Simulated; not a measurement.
# EuAg4In8, a composed functional: a self-consistent calculation at fixed positions

Program: an electronic-structure code (development build), plane waves with its own PAW datasets. The cell is strained, with displaced atoms. It was generated, and needn't be a real material.

## Input

Lengths are in Å, energies in eV and positions fractional. Keys for the starting density, mixing and convergence are left out.

```yaml
crystal:
  lattice:
    - [0.058977, -0.104478, 6.07493]
    - [4.956428, -5.080946, 3.176686]
    - [4.736918, 4.920413, -3.076221]
  atoms:
    - { symbol: Eu, position: [0.935353, 0.042184, 0.940687] }
    - { symbol: Ag, position: [0.428393, 0.996724, 0.481019] }
    - { symbol: Ag, position: [0.479627, 0.462422, 0.948586] }
    - { symbol: Ag, position: [0.914304, 0.041262, 0.461184] }
    - { symbol: Ag, position: [0.946777, 0.533232, 0.001789] }
    - { symbol: In, position: [0.018599, 0.362086, 0.399247] }
    - { symbol: In, position: [0.342859, 0.674417, 0.343225] }
    - { symbol: In, position: [0.001852, 0.619957, 0.670119] }
    - { symbol: In, position: [0.647589, 0.320184, 0.643417] }
    - { symbol: In, position: [0.487584, 0.764828, 0.79449] }
    - { symbol: In, position: [0.305324, 0.190487, 0.807369] }
    - { symbol: In, position: [0.507364, 0.229585, 0.227394] }
    - { symbol: In, position: [0.73368, 0.807475, 0.205739] }
kpoints:
  mp_grid: { grid: [4, 3, 3], shift: [0.5, 0.5, 0.0] }
magnetization:
  spin_polarized: false
scf:
  occupations: { method: fermi_dirac }
  lower_state_search: "off"
hamiltonian:
  pseudopotentials: { kind: paw }
  xc: { exchange: { pbe: 0.24, rpw86: 0.76 }, correlation: pbe }
basis:
  ecutwfc: 420
```

## Result

- Free energy: -84382.7879 eV per cell, -6490.9837 eV per atom (its zero depends on the PAW datasets)
- Energy extrapolated to zero smearing: -84382.4734 eV per cell
- Valence electrons: 197
- k-points at the start of the run: 18
- Spin: not polarised

Electrons near each atom are the smooth valence density's integral over a sphere (radii in Å: Eu 1.40, Ag 1.40, In 1.40). The spheres may overlap, only waves up to 11 Å⁻¹ are summed, and the values aren't ionic charges.

| Atom | Electrons |
|---|---|
| Eu 1 | 14.76 |
| Ag 2 | 18.11 |
| Ag 3 | 18.21 |
| Ag 4 | 18.33 |
| Ag 5 | 18.18 |
| In 6 | 11.55 |
| In 7 | 11.44 |
| In 8 | 11.58 |
| In 9 | 11.63 |
| In 10 | 11.57 |
| In 11 | 11.62 |
| In 12 | 11.67 |
| In 13 | 11.60 |

Long-wave Fourier components of the smooth valence density, as its integral over the cell times exp(-iG·r), in electrons:

| h k l | d, Å | Re | Im |
|---|---|---|---|
| 0 1 0 | 7.035 | -0.57 | -9.49 |
| 0 0 1 | 6.811 | -2.70 | 6.56 |
| 1 1 -1 | 5.256 | -6.79 | 3.27 |
| 1 1 0 | 5.190 | -2.67 | 6.25 |
| 1 0 -1 | 5.101 | -5.67 | 8.66 |
| 1 0 0 | 5.096 | -5.84 | 8.42 |
| 0 1 -1 | 4.944 | -36.7 | 12.8 |
| 0 1 1 | 4.844 | -28.7 | -3.81 |
| 1 2 -1 | 3.667 | -0.87 | -6.39 |
| 1 2 0 | 3.623 | 18.7 | -15.6 |
| 1 1 -2 | 3.572 | -2.38 | -23.9 |
| 1 -1 0 | 3.529 | -0.73 | 1.67 |
| 0 2 0 | 3.517 | 19.9 | -12.5 |
| 1 -1 -1 | 3.512 | 14.1 | -11.6 |

This state isn't known to be the ground state.
